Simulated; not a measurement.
# La2Fe2As2O2, r2SCAN: a self-consistent calculation at fixed positions

Program: an electronic-structure code (development build), plane waves with its own PAW datasets. The cell is disordered. It was generated, and needn't be a real material.

## Input

Lengths are in Å, energies in eV and positions fractional. Keys for the starting density, mixing and convergence are left out.

```yaml
crystal:
  lattice:
    - [5.460686, -0.093503, -0.221358]
    - [-0.248788, 4.993432, 0.807787]
    - [0.78757, 0.789296, 5.884907]
  atoms:
    - { symbol: La, position: [0.951363, 0.534232, 0.40343] }
    - { symbol: La, position: [0.426102, 0.607992, 0.750675] }
    - { symbol: Fe, position: [0.39145, 0.197869, 0.461752] }
    - { symbol: Fe, position: [0.113392, 0.090782, 0.045321] }
    - { symbol: As, position: [0.920211, 0.725051, 0.887836] }
    - { symbol: As, position: [0.692587, 0.242871, 0.110267] }
    - { symbol: O, position: [0.501172, 0.762674, 0.131709] }
    - { symbol: O, position: [0.574275, 0.062217, 0.857921] }
kpoints:
  mp_grid: { grid: [4, 4, 3], shift: [0.5, 0.5, 0.5] }
magnetization:
  spin_polarized: false
scf:
  occupations: { method: fermi_dirac, width: 0.0202 }
  lower_state_search: "off"
hamiltonian:
  pseudopotentials: { kind: paw }
  xc: r2scan
basis:
  ecutwfc: 500
```

## Result

- Free energy: -32359.9474 eV per cell, -4044.9934 eV per atom (its zero depends on the PAW datasets)
- Energy extrapolated to zero smearing: -32359.9408 eV per cell
- Valence electrons: 96
- k-points at the start of the run: 24
- Spin: not polarised

Electrons near each atom are the smooth valence density's integral over a sphere (radii in Å: La 1.40, Fe 1.40, As 1.40, O 0.95). The spheres may overlap, only waves up to 11 Å⁻¹ are summed, and the values aren't ionic charges.

| Atom | Electrons |
|---|---|
| La 1 | 8.19 |
| La 2 | 8.29 |
| Fe 3 | 15.31 |
| Fe 4 | 15.32 |
| As 5 | 14.13 |
| As 6 | 14.11 |
| O 7 | 5.42 |
| O 8 | 5.50 |

Long-wave Fourier components of the smooth valence density, as its integral over the cell times exp(-iG·r), in electrons:

| h k l | d, Å | Re | Im |
|---|---|---|---|
| 0 0 1 | 5.712 | 20.9 | -3.75 |
| 1 0 0 | 5.416 | -3.38 | 1.40 |
| 0 1 0 | 4.836 | 7.67 | -11.5 |
| 0 1 1 | 4.364 | -4.52 | 2.76 |
| 1 0 1 | 4.176 | 14.3 | 13.3 |
| 1 -1 0 | 3.805 | 2.49 | -20.4 |
| 1 0 -1 | 3.723 | 12.5 | 11.1 |
| 1 1 0 | 3.438 | -7.05 | 5.10 |
| 1 -1 -1 | 3.405 | 3.91 | -0.82 |
| 1 1 1 | 3.391 | 7.55 | -12.3 |
| 0 1 -1 | 3.256 | 27.0 | 9.17 |
| 1 -1 1 | 2.972 | 1.60 | 8.58 |
| 0 0 2 | 2.856 | 18.6 | 2.62 |
| 0 1 2 | 2.845 | -0.62 | -21.8 |

This state isn't known to be the ground state.
